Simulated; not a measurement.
# Tm2Si2Ce, PBE: a self-consistent calculation at fixed positions

Program: an electronic-structure code (development build), plane waves with its own PAW datasets. The cell is a known structure type with other elements put in, then strained and with its atoms displaced. It was generated, and needn't be a real material.

## Input

Lengths are in Å, energies in eV and positions fractional. Keys for the starting density, mixing and convergence are left out.

```yaml
crystal:
  lattice:
    - [4.502064, 0.056547, 0.1351]
    - [0.056547, 4.298845, 0.053034]
    - [0.183259, 0.07194, 6.197219]
  atoms:
    - { symbol: Tm, position: [0.009037, 0.518967, 0.477184] }
    - { symbol: Tm, position: [0.467332, 0.026593, 0.484734] }
    - { symbol: Si, position: [0.53299, 0.522377, 0.231107] }
    - { symbol: Si, position: [0.503049, 0.491511, 0.762588] }
    - { symbol: Ce, position: [0.010128, 0.039289, 0.005799] }
kpoints:
  mp_grid: { grid: [4, 4, 3], shift: [0.5, 0.5, 0.0] }
magnetization:
  spin_polarized: false
scf:
  occupations: { method: fermi_dirac }
  lower_state_search: "off"
hamiltonian:
  pseudopotentials: { kind: paw }
  xc: pbe
basis:
  ecutwfc: 420
```

## Result

- Free energy: -33671.2252 eV per cell, -6734.2450 eV per atom (its zero depends on the PAW datasets)
- Energy extrapolated to zero smearing: -33670.8015 eV per cell
- Valence electrons: 66
- k-points at the start of the run: 24
- Spin: not polarised

Electrons near each atom are the smooth valence density's integral over a sphere (radii in Å: Tm 1.40, Si 1.40, Ce 1.40). The spheres may overlap, only waves up to 11 Å⁻¹ are summed, and the values aren't ionic charges.

| Atom | Electrons |
|---|---|
| Tm 1 | 21.12 |
| Tm 2 | 21.18 |
| Si 3 | 3.43 |
| Si 4 | 3.26 |
| Ce 5 | 9.22 |

Long-wave Fourier components of the smooth valence density, as its integral over the cell times exp(-iG·r), in electrons:

| h k l | d, Å | Re | Im |
|---|---|---|---|
| 0 0 1 | 6.188 | -31.1 | -5.27 |
| 1 0 0 | 4.495 | 3.15 | -4.87 |
| 0 1 0 | 4.297 | 2.42 | -2.50 |
| 1 0 1 | 3.743 | 5.51 | 3.09 |
| 0 1 1 | 3.568 | 5.75 | 0.02 |
| 1 0 -1 | 3.539 | 5.46 | 5.22 |
| 0 1 -1 | 3.492 | 5.01 | -1.15 |
| 1 1 0 | 3.145 | -25.1 | 0.36 |
| 0 0 2 | 3.094 | 33.3 | 7.18 |
| 1 -1 0 | 3.068 | -23.9 | -6.10 |
| 1 1 1 | 2.872 | 34.3 | 0.10 |
| 1 -1 1 | 2.776 | 32.1 | 10.4 |
| 1 1 -1 | 2.740 | 33.1 | -6.60 |
| 1 -1 -1 | 2.723 | 32.9 | 3.68 |

This state isn't known to be the ground state.
